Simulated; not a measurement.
# F4S4Ho4, r2SCAN: a self-consistent calculation at fixed positions

Program: an electronic-structure code (development build), plane waves with its own PAW datasets. The cell is a slab in vacuum. It was generated, and needn't be a real material.

## Input

Lengths are in Å, energies in eV and positions fractional. Keys for the starting density, mixing and convergence are left out.

```yaml
crystal:
  lattice:
    - [6.53704, 0.0, 0.0]
    - [-0.065891, -3.671654, 0.0]
    - [0.0, 0.0, 23.07271542]
  atoms:
    - { symbol: F, position: [0.981078, 0.275659, 0.46900659] }
    - { symbol: F, position: [0.965746, 0.319815, 0.6315995] }
    - { symbol: F, position: [0.985244, 0.735019, 0.3775606] }
    - { symbol: F, position: [0.007308, 0.788547, 0.54467667] }
    - { symbol: S, position: [0.646645, 0.259509, 0.36840051] }
    - { symbol: S, position: [0.634394, 0.284945, 0.54120472] }
    - { symbol: S, position: [0.38698, 0.712072, 0.46041468] }
    - { symbol: S, position: [0.295156, 0.784973, 0.63035074] }
    - { symbol: Ho, position: [0.224322, 0.246633, 0.38366198] }
    - { symbol: Ho, position: [0.205722, 0.275644, 0.53881122] }
    - { symbol: Ho, position: [0.77273, 0.696476, 0.45915825] }
    - { symbol: Ho, position: [0.762003, 0.740076, 0.61697601] }
kpoints:
  mp_grid: { grid: [3, 5, 1], shift: [0.5, 0.5, 0.0] }
magnetization:
  spin_polarized: false
scf:
  occupations: { method: fermi_dirac }
hamiltonian:
  pseudopotentials: { kind: paw }
  xc: r2scan
efield:
  axis: 3
  dipole_correction: true
  amplitude: 0.11
basis:
  ecutwfc: 500
```

## Result

- Free energy: -52193.7815 eV per cell, -4349.4818 eV per atom (its zero depends on the PAW datasets)
- Energy extrapolated to zero smearing: -52193.0702 eV per cell
- Valence electrons: 136
- k-points at the start of the run: 8
- Spin: not polarised

Electrons near each atom are the smooth valence density's integral over a sphere (radii in Å: F 0.96, S 1.32, Ho 1.40). The spheres may overlap, only waves up to 11 Å⁻¹ are summed, and the values aren't ionic charges.

| Atom | Electrons |
|---|---|
| F 1 | 6.84 |
| F 2 | 6.76 |
| F 3 | 6.74 |
| F 4 | 6.82 |
| S 5 | 5.22 |
| S 6 | 5.56 |
| S 7 | 5.54 |
| S 8 | 5.17 |
| Ho 9 | 18.84 |
| Ho 10 | 18.96 |
| Ho 11 | 19.06 |
| Ho 12 | 18.95 |

Long-wave Fourier components of the smooth valence density, as its integral over the cell times exp(-iG·r), in electrons:

| h k l | d, Å | Re | Im |
|---|---|---|---|
| 0 0 1 | 23.073 | -114 | 0.68 |
| 0 0 2 | 11.536 | 60.6 | -0.70 |
| 0 0 3 | 7.691 | -5.13 | 0.01 |
| 1 0 0 | 6.536 | 26.5 | 2.91 |
| 1 0 1 | 6.288 | -33.2 | -0.67 |
| 1 0 -1 | 6.288 | -11.8 | -3.94 |
| 0 0 4 | 5.768 | -26.0 | 0.70 |
| 1 0 2 | 5.687 | 25.9 | -1.37 |
| 1 0 -2 | 5.687 | -0.87 | 3.05 |
| 1 0 3 | 4.980 | -5.83 | 2.36 |
| 1 0 -3 | 4.980 | 2.44 | -1.09 |
| 0 0 5 | 4.614 | 24.9 | -0.61 |
| 1 0 4 | 4.325 | -19.4 | -2.56 |
| 1 0 -4 | 4.325 | 10.0 | -0.13 |

This state isn't known to be the ground state.
